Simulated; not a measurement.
# IrHf, PBE: a self-consistent calculation at fixed positions

Program: an electronic-structure code (development build), plane waves with its own PAW datasets. The cell is a known structure type with other elements put in, at an estimated volume. It was generated, and needn't be a real material.

## Input

Lengths are in Å, energies in eV and positions fractional. Keys for the starting density, mixing and convergence are left out.

```yaml
crystal:
  lattice:
    - [3.244728, 0.0, 0.0]
    - [0.0, 3.244728, 0.0]
    - [0.0, 0.0, 3.244728]
  atoms:
    - { symbol: Ir, position: [0.5, 0.5, 0.5] }
    - { symbol: Hf, position: [0.0, 0.0, 0.0] }
kpoints:
  mp_grid: { grid: [6, 6, 6], shift: [0.5, 0.5, 0.5] }
magnetization:
  spin_polarized: false
scf:
  occupations: { method: fermi_dirac }
  lower_state_search: "off"
hamiltonian:
  pseudopotentials: { kind: paw }
  xc: pbe
basis:
  ecutwfc: 420
```

## Result

- Free energy: -27658.3289 eV per cell, -13829.1644 eV per atom (its zero depends on the PAW datasets)
- Energy extrapolated to zero smearing: -27658.2867 eV per cell
- Valence electrons: 43
- k-points at the start of the run: 10
- Spin: not polarised

Electrons near each atom are the smooth valence density's integral over a sphere (radii in Å: Ir 1.40, Hf 1.40). The spheres may overlap, only waves up to 11 Å⁻¹ are summed, and the values aren't ionic charges.

| Atom | Electrons |
|---|---|
| Ir 1 | 16.13 |
| Hf 2 | 24.17 |

Long-wave Fourier components of the smooth valence density, as its integral over the cell times exp(-iG·r), in electrons:

| h k l | d, Å | Re | Im |
|---|---|---|---|
| 0 0 1 | 3.245 | 7.54 | 0.00 |
| 0 1 0 | 3.245 | 7.54 | 0.00 |
| 1 0 0 | 3.245 | 7.54 | 0.00 |
| 0 1 1 | 2.294 | 21.1 | 0.00 |
| 0 1 -1 | 2.294 | 21.1 | 0.00 |
| 1 0 1 | 2.294 | 21.1 | 0.00 |
| 1 0 -1 | 2.294 | 21.1 | 0.00 |
| 1 1 0 | 2.294 | 21.1 | 0.00 |
| 1 -1 0 | 2.294 | 21.1 | 0.00 |
| 1 1 1 | 1.873 | 6.27 | 0.00 |
| 1 1 -1 | 1.873 | 6.27 | 0.00 |
| 1 -1 1 | 1.873 | 6.27 | 0.00 |
| 1 -1 -1 | 1.873 | 6.27 | 0.00 |
| 0 0 2 | 1.622 | 12.6 | 0.00 |

This state isn't known to be the ground state.
